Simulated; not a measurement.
# Ba2CaOsO6, PBE: a self-consistent calculation at fixed positions

Program: an electronic-structure code (development build), plane waves with its own PAW datasets. The cell is strained, with displaced atoms. It was generated, and needn't be a real material.

## Input

Lengths are in Å, energies in eV and positions fractional. Keys for the starting density, mixing and convergence are left out.

```yaml
crystal:
  lattice:
    - [-0.058967, 4.191727, 4.25007]
    - [4.266129, -0.069252, 4.260356]
    - [4.184528, 4.120412, 0.012348]
  atoms:
    - { symbol: Ba, position: [0.266449, 0.246036, 0.246481] }
    - { symbol: Ba, position: [0.735229, 0.758238, 0.7303] }
    - { symbol: Ca, position: [0.54602, 0.478231, 0.471789] }
    - { symbol: Os, position: [0.011413, 0.005782, 0.982864] }
    - { symbol: O, position: [0.753557, 0.248342, 0.230199] }
    - { symbol: O, position: [0.247257, 0.759534, 0.244386] }
    - { symbol: O, position: [0.220088, 0.756356, 0.784215] }
    - { symbol: O, position: [0.79072, 0.21059, 0.792667] }
    - { symbol: O, position: [0.21315, 0.217411, 0.783668] }
    - { symbol: O, position: [0.783341, 0.749149, 0.234691] }
kpoints:
  mp_grid: { grid: [4, 4, 4], shift: [0.5, 0.0, 0.5] }
magnetization:
  spin_polarized: false
scf:
  occupations: { method: fermi_dirac, width: 0.0796 }
  lower_state_search: "off"
hamiltonian:
  pseudopotentials: { kind: paw }
  xc: pbe
basis:
  ecutwfc: 420
```

## Result

- Free energy: -28511.4988 eV per cell, -2851.1499 eV per atom (its zero depends on the PAW datasets)
- Energy extrapolated to zero smearing: -28511.4181 eV per cell
- Valence electrons: 82
- k-points at the start of the run: 32
- Spin: not polarised

Electrons near each atom are the smooth valence density's integral over a sphere (radii in Å: Ba 1.40, Ca 1.40, Os 1.40, O 0.95). The spheres may overlap, only waves up to 11 Å⁻¹ are summed, and the values aren't ionic charges.

| Atom | Electrons |
|---|---|
| Ba 1 | 7.35 |
| Ba 2 | 7.35 |
| Ca 3 | 8.95 |
| Os 4 | 16.12 |
| O 5 | 5.68 |
| O 6 | 5.62 |
| O 7 | 5.66 |
| O 8 | 5.85 |
| O 9 | 5.79 |
| O 10 | 5.66 |

Long-wave Fourier components of the smooth valence density, as its integral over the cell times exp(-iG·r), in electrons:

| h k l | d, Å | Re | Im |
|---|---|---|---|
| 0 1 0 | 4.948 | 8.25 | -1.04 |
| 1 0 0 | 4.932 | 8.75 | 1.28 |
| 1 1 1 | 4.840 | 10.2 | -0.26 |
| 0 0 1 | 4.822 | 9.16 | -0.72 |
| 0 1 1 | 4.253 | 17.9 | 3.27 |
| 1 1 0 | 4.249 | 18.6 | -2.84 |
| 1 0 1 | 4.189 | 18.9 | 1.14 |
| 1 -1 0 | 3.035 | 12.5 | -2.53 |
| 1 2 1 | 3.014 | 12.8 | -1.06 |
| 1 0 -1 | 2.998 | 12.5 | -6.40 |
| 2 1 1 | 2.984 | 13.1 | 0.83 |
| 0 1 -1 | 2.982 | 12.9 | -5.02 |
| 1 1 2 | 2.936 | 12.5 | 5.26 |
| 0 2 1 | 2.588 | 2.77 | -1.59 |

This state isn't known to be the ground state.
